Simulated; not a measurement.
# Eu2CaSnO, PBEsol with spin-orbit coupling: a self-consistent calculation at fixed positions

Program: an electronic-structure code (development build), plane waves with its own PAW datasets. The cell is a crystal's, with a point defect. It was generated, and needn't be a real material.

## Input

Lengths are in Å, energies in eV and positions fractional. Keys for the starting density, mixing and convergence are left out.

```yaml
crystal:
  lattice:
    - [5.138403, 0.043196, 0.06169]
    - [0.043196, 5.06246, -0.115263]
    - [0.06169, -0.115263, 4.728208]
  atoms:
    - { symbol: Eu, position: [0.499044, 0.000288, 0.997368], spin: 7, spin_axis: [-0.36664, 0.07275, -0.92752] }
    - { symbol: Eu, position: [0.994556, 0.500871, 0.991581], spin: 7, spin_axis: [-0.36664, 0.07275, -0.92752] }
    - { symbol: Ca, position: [0.997535, 0.004743, 0.497818] }
    - { symbol: Sn, position: [0.495305, 0.496099, 0.503965] }
    - { symbol: O, position: [0.001155, 0.004897, 0.00035] }
kpoints:
  mp_grid: { grid: [4, 4, 4], shift: [0.0, 0.0, 0.0] }
magnetization:
  noncollinear: true
  spin_orbit: true
scf:
  occupations: { method: fermi_dirac, width: 0.0163 }
hamiltonian:
  pseudopotentials: { kind: paw_fr }
  xc: pbesol
basis:
  ecutwfc: 420
```

## Result

- Free energy: -25659.0196 eV per cell, -5131.8039 eV per atom (its zero depends on the PAW datasets)
- Energy extrapolated to zero smearing: -25659.0181 eV per cell
- Valence electrons: 64
- k-points at the start of the run: 64
- Spin: spinor wavefunctions
- Total spin moment of the cell: about (0.7, -0.8, -13.9) μB

Electrons near each atom are the smooth valence density's integral over a sphere (radii in Å: Eu 1.40, Ca 1.40, Sn 1.40, O 0.95). The spheres may overlap, only waves up to 11 Å⁻¹ are summed, and the values aren't ionic charges. The spin moments are the program's own, under a smooth weight round each atom that overlaps its neighbours', so an atom can show some of a neighbour's spin and they needn't add up to the total.

| Atom | Electrons | Spin moment (x, y, z), μB |
|---|---|---|
| Eu 1 | 14.83 | 0.36, -0.40, -6.34 |
| Eu 2 | 14.84 | 0.31, -0.37, -6.34 |
| Ca 3 | 8.54 | 0.00, 0.00, -0.05 |
| Sn 4 | 12.30 | 0.00, 0.00, 0.05 |
| O 5 | 5.61 | 0.00, 0.00, -0.03 |

Long-wave Fourier components of the smooth valence density, as its integral over the cell times exp(-iG·r), in electrons:

| h k l | d, Å | Re | Im |
|---|---|---|---|
| 1 0 0 | 5.137 | 1.77 | 0.12 |
| 0 1 0 | 5.058 | 1.78 | -0.64 |
| 0 0 1 | 4.723 | 12.9 | 1.07 |
| 1 1 0 | 3.636 | -1.54 | -0.14 |
| 1 -1 0 | 3.572 | -1.50 | -0.07 |
| 0 1 -1 | 3.537 | 7.94 | 1.04 |
| 1 0 1 | 3.522 | 7.87 | 0.52 |
| 1 0 -1 | 3.433 | 7.73 | 0.38 |
| 0 1 1 | 3.373 | 7.65 | -0.42 |
| 1 -1 1 | 2.922 | -27.9 | -1.18 |
| 1 1 -1 | 2.904 | -27.7 | -0.28 |
| 1 1 1 | 2.859 | -27.3 | -1.35 |
| 1 -1 -1 | 2.781 | -26.6 | -0.08 |
| 2 0 0 | 2.568 | 32.6 | 1.17 |

This state isn't known to be the ground state.
